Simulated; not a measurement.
# Al4Si4Na4, LDA: a self-consistent calculation at fixed positions

Program: an electronic-structure code (development build), plane waves with its own PAW datasets. The cell is disordered. It was generated, and needn't be a real material.

## Input

Lengths are in Å, energies in eV and positions fractional. Keys for the starting density, mixing and convergence are left out.

```yaml
crystal:
  lattice:
    - [5.987112, 1.377421, 0.316351]
    - [0.970679, 6.092467, 0.856302]
    - [0.114853, -0.320116, 7.451388]
  atoms:
    - { symbol: Al, position: [0.016617, 0.974753, 0.750617] }
    - { symbol: Al, position: [0.324648, 0.205207, 0.172903] }
    - { symbol: Al, position: [0.556581, 0.053106, 0.869144] }
    - { symbol: Al, position: [0.866808, 0.436797, 0.400717] }
    - { symbol: Si, position: [0.753422, 0.880503, 0.393864] }
    - { symbol: Si, position: [0.997785, 0.705685, 0.090099] }
    - { symbol: Si, position: [0.463773, 0.750656, 0.706108] }
    - { symbol: Si, position: [0.105168, 0.993155, 0.409421] }
    - { symbol: Na, position: [0.977672, 0.518021, 0.757667] }
    - { symbol: Na, position: [0.851603, 0.202147, 0.084671] }
    - { symbol: Na, position: [0.453878, 0.322952, 0.515266] }
    - { symbol: Na, position: [0.452928, 0.695141, 0.176478] }
kpoints:
  mp_grid: { grid: [3, 3, 3], shift: [0.0, 0.5, 0.0] }
magnetization:
  spin_polarized: false
scf:
  occupations: { method: fermi_dirac }
  lower_state_search: "off"
hamiltonian:
  pseudopotentials: { kind: paw }
  xc: lda
basis:
  ecutwfc: 420
```

## Result

- Free energy: -10348.1412 eV per cell, -862.3451 eV per atom (its zero depends on the PAW datasets)
- Energy extrapolated to zero smearing: -10348.0470 eV per cell
- Valence electrons: 64
- k-points at the start of the run: 14
- Spin: not polarised

Electrons near each atom are the smooth valence density's integral over a sphere (radii in Å: Al 1.40, Si 1.40, Na 1.40). The spheres may overlap, only waves up to 11 Å⁻¹ are summed, and the values aren't ionic charges.

| Atom | Electrons |
|---|---|
| Al 1 | 1.95 |
| Al 2 | 1.89 |
| Al 3 | 1.94 |
| Al 4 | 1.97 |
| Si 5 | 3.09 |
| Si 6 | 2.97 |
| Si 7 | 2.97 |
| Si 8 | 3.19 |
| Na 9 | 8.36 |
| Na 10 | 8.44 |
| Na 11 | 8.36 |
| Na 12 | 8.39 |

Long-wave Fourier components of the smooth valence density, as the integral over the cell of the density times exp(-iG·r), in electrons:

| h k l | d, Å | Re | Im |
|---|---|---|---|
| 0 0 1 | 7.422 | 0.37 | -4.39 |
| 0 1 0 | 5.747 | -5.18 | -1.65 |
| 1 0 0 | 5.694 | 0.22 | 3.64 |
| 1 1 0 | 5.115 | 3.95 | -1.10 |
| 0 1 1 | 4.737 | 3.20 | -2.54 |
| 1 0 1 | 4.566 | 7.95 | 11.9 |
| 1 0 -1 | 4.472 | 6.58 | -2.21 |
| 1 1 1 | 4.407 | -0.44 | -20.5 |
| 0 1 -1 | 4.373 | 1.14 | 9.00 |
| 1 1 -1 | 4.040 | 9.52 | 3.80 |
| 0 0 2 | 3.711 | -1.89 | -10.7 |
| 1 -1 0 | 3.450 | -4.60 | 4.70 |
| 0 1 2 | 3.242 | 4.82 | -11.7 |
| 1 -1 -1 | 3.173 | -18.7 | 16.8 |

This state isn't known to be the ground state.
